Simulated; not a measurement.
# Os2C3Y2, a composed functional: a self-consistent calculation at fixed positions

Program: an electronic-structure code (development build), plane waves with its own PAW datasets. The cell is a known structure type with other elements put in, then strained and with its atoms displaced. It was generated, and needn't be a real material.

## Input

Lengths are in Å, energies in eV and positions fractional. Keys for the starting density, mixing and convergence are left out.

```yaml
crystal:
  lattice:
    - [0.0028, 3.385158, 0.008644]
    - [5.905048, -1.687689, 0.006563]
    - [2.080936, -0.011991, -5.383994]
  atoms:
    - { symbol: Os, position: [0.141136, 0.319706, 0.668497] }
    - { symbol: Os, position: [0.849535, 0.697253, 0.321688] }
    - { symbol: C, position: [0.003197, 0.980108, 0.005145] }
    - { symbol: "Y", position: [0.395693, 0.783193, 0.836939] }
    - { symbol: "Y", position: [0.583572, 0.203067, 0.187753] }
    - { symbol: C, position: [0.758952, 0.48439, 0.722429] }
    - { symbol: C, position: [0.24473, 0.477385, 0.266424] }
kpoints:
  mp_grid: { grid: [6, 3, 4], shift: [0.5, 0.0, 0.5] }
magnetization:
  spin_polarized: false
scf:
  occupations: { method: fermi_dirac }
  lower_state_search: "off"
hamiltonian:
  pseudopotentials: { kind: paw }
  xc: { exchange: { slater: 0.28, b88: 0.72 }, correlation: pbesol }
basis:
  ecutwfc: 420
```

## Result

- Free energy: -31052.2501 eV per cell, -4436.0357 eV per atom (its zero depends on the PAW datasets)
- Energy extrapolated to zero smearing: -31052.1859 eV per cell
- Valence electrons: 66
- k-points at the start of the run: 36
- Spin: not polarised

Electrons near each atom are the smooth valence density's integral over a sphere (radii in Å: Os 1.40, C 1.06, Y 1.40). The spheres may overlap, only waves up to 11 Å⁻¹ are summed, and the values aren't ionic charges.

| Atom | Electrons |
|---|---|
| Os 1 | 15.09 |
| Os 2 | 14.98 |
| C 3 | 3.83 |
| Y 4 | 9.00 |
| Y 5 | 8.97 |
| C 6 | 3.91 |
| C 7 | 3.74 |

Long-wave Fourier components of the smooth valence density, as its integral over the cell times exp(-iG·r), in electrons:

| h k l | d, Å | Re | Im |
|---|---|---|---|
| 0 1 0 | 5.513 | -9.13 | 0.34 |
| 0 0 1 | 5.388 | -2.10 | -1.13 |
| 0 1 1 | 4.812 | 17.2 | 0.25 |
| 0 1 -1 | 3.306 | 1.79 | 2.94 |
| 1 0 0 | 3.239 | 5.22 | -0.33 |
| 1 -1 0 | 3.233 | 3.76 | 0.32 |
| 1 -1 -1 | 2.917 | 9.70 | 1.22 |
| 0 2 1 | 2.914 | -11.4 | 0.71 |
| 1 0 1 | 2.908 | 6.25 | 0.19 |
| 0 1 2 | 2.858 | -12.0 | 1.99 |
| 0 2 0 | 2.757 | -13.8 | 2.17 |
| 0 0 2 | 2.694 | -16.4 | -0.19 |
| 1 0 -1 | 2.660 | -17.4 | -1.30 |
| 1 -1 1 | 2.647 | -18.1 | -2.13 |

This state isn't known to be the ground state.
